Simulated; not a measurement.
# Au4Be4, PBE: a self-consistent calculation at fixed positions

Program: an electronic-structure code (development build), plane waves with its own PAW datasets. The cell matches entry 1510595 of the Crystallography Open Database, at 0.972 times its volume per atom.

## Input

Lengths are in Å, energies in eV and positions fractional. Keys for the starting density, mixing and convergence are left out.

```yaml
crystal:
  lattice:
    - [4.624616, 0.0, 0.0]
    - [0.0, 4.624616, 0.0]
    - [0.0, 0.0, 4.624616]
  atoms:
    - { symbol: Au, position: [0.15, 0.15, 0.15] }
    - { symbol: Au, position: [0.35, 0.85, 0.65] }
    - { symbol: Au, position: [0.65, 0.35, 0.85] }
    - { symbol: Au, position: [0.85, 0.65, 0.35] }
    - { symbol: Be, position: [0.844, 0.844, 0.844] }
    - { symbol: Be, position: [0.656, 0.156, 0.344] }
    - { symbol: Be, position: [0.344, 0.656, 0.156] }
    - { symbol: Be, position: [0.156, 0.344, 0.656] }
kpoints:
  mp_grid: { grid: [4, 4, 4], shift: [0.0, 0.0, 0.0] }
magnetization:
  spin_polarized: false
scf:
  occupations: { method: fermi_dirac }
  lower_state_search: "off"
hamiltonian:
  pseudopotentials: { kind: paw }
  xc: pbe
basis:
  ecutwfc: 420
```

## Result

- Free energy: -52969.4047 eV per cell, -6621.1756 eV per atom (its zero depends on the PAW datasets)
- Energy extrapolated to zero smearing: -52969.3739 eV per cell
- Valence electrons: 84
- k-points at the start of the run: 11
- Spin: not polarised

Electrons near each atom are the smooth valence density's integral over a sphere (radii in Å: Au 1.40, Be 1.31). The spheres may overlap, only waves up to 11 Å⁻¹ are summed, and the values aren't ionic charges.

| Atom | Electrons |
|---|---|
| Au 1 | 18.14 |
| Au 2 | 18.14 |
| Au 3 | 18.14 |
| Au 4 | 18.14 |
| Be 5 | 2.12 |
| Be 6 | 2.12 |
| Be 7 | 2.12 |
| Be 8 | 2.12 |

Long-wave Fourier components of the smooth valence density, as its integral over the cell times exp(-iG·r), in electrons:

| h k l | d, Å | Re | Im |
|---|---|---|---|
| 0 1 1 | 3.270 | 0.00 | -22.6 |
| 0 1 -1 | 3.270 | 0.00 | -22.6 |
| 1 0 1 | 3.270 | 0.00 | -22.6 |
| 1 0 -1 | 3.270 | 0.00 | 22.6 |
| 1 1 0 | 3.270 | 0.00 | -22.6 |
| 1 -1 0 | 3.270 | 0.00 | -22.6 |
| 1 1 1 | 2.670 | 8.70 | 21.2 |
| 1 1 -1 | 2.670 | 8.70 | -21.2 |
| 1 -1 1 | 2.670 | 8.70 | -21.2 |
| 1 -1 -1 | 2.670 | 8.70 | 21.2 |
| 0 0 2 | 2.312 | -11.1 | 0.00 |
| 0 2 0 | 2.312 | -11.1 | 0.00 |
| 2 0 0 | 2.312 | -11.1 | 0.00 |
| 0 1 2 | 2.068 | 0.00 | -16.4 |

This state isn't known to be the ground state.
